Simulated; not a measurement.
# SeZn, HSE06 with spin-orbit coupling: a self-consistent calculation at fixed positions

Program: an electronic-structure code (development build), plane waves with its own PAW datasets. The cell is strained, with displaced atoms. It was generated, and needn't be a real material.

## Input

Lengths are in Å, energies in eV and positions fractional. Keys for the starting density, mixing and convergence are left out.

```yaml
crystal:
  lattice:
    - [0.101113, 2.808298, 2.877567]
    - [2.94706, 0.022506, 2.956174]
    - [2.866701, 2.806547, 0.102865]
  atoms:
    - { symbol: Se, position: [0.99048, 0.033275, 0.944009] }
    - { symbol: Zn, position: [0.220958, 0.240706, 0.250754] }
kpoints:
  mp_grid: { grid: [3, 3, 3], shift: [0, 0, 0] }
magnetization:
  noncollinear: true
  spin_orbit: true
scf:
  occupations: { method: fermi_dirac, width: 0.0134 }
hamiltonian:
  pseudopotentials: { kind: paw_fr }
  xc: hse06
basis:
  ecutwfc: 420
```

## Result

The hybrid ran on the mesh above. Its free energy and density were then corrected to a 6×5×6 mesh, by adding the change that a PBE run showed between the two meshes.

- Free energy: -8789.6405 eV per cell, -4394.8203 eV per atom (its zero depends on the PAW datasets)
- Valence electrons: 28
- k-points at the start of the run: 14
- Spin: spinor wavefunctions, with every site's spin moment under 0.01 μB

Electrons near each atom are the smooth valence density's integral over a sphere (radii in Å: Se 1.40, Zn 1.40). The spheres may overlap, only waves up to 11 Å⁻¹ are summed, and the values aren't ionic charges.

| Atom | Electrons |
|---|---|
| Se 1 | 15.20 |
| Zn 2 | 11.33 |

Long-wave Fourier components of the smooth valence density, as its integral over the cell times exp(-iG·r), in electrons:

| h k l | d, Å | Re | Im |
|---|---|---|---|
| 1 1 1 | 3.363 | 9.40 | 11.0 |
| 0 1 0 | 3.327 | 11.9 | -11.3 |
| 1 0 0 | 3.210 | 12.9 | -7.88 |
| 0 0 1 | 3.207 | 10.7 | -4.77 |
| 1 1 0 | 2.861 | 2.48 | -3.54 |
| 0 1 1 | 2.852 | 2.25 | 1.07 |
| 1 0 1 | 2.796 | 1.53 | 2.75 |
| 1 2 1 | 2.087 | 14.5 | 1.90 |
| 2 1 1 | 2.008 | 13.4 | 4.65 |
| 1 1 2 | 2.003 | 12.9 | 5.54 |
| 0 1 -1 | 1.992 | 12.9 | -3.66 |
| 1 -1 0 | 1.990 | 13.8 | 2.83 |
| 1 0 -1 | 1.959 | 13.5 | -0.98 |
| 2 2 1 | 1.757 | 9.38 | -4.74 |

This state isn't known to be the ground state.
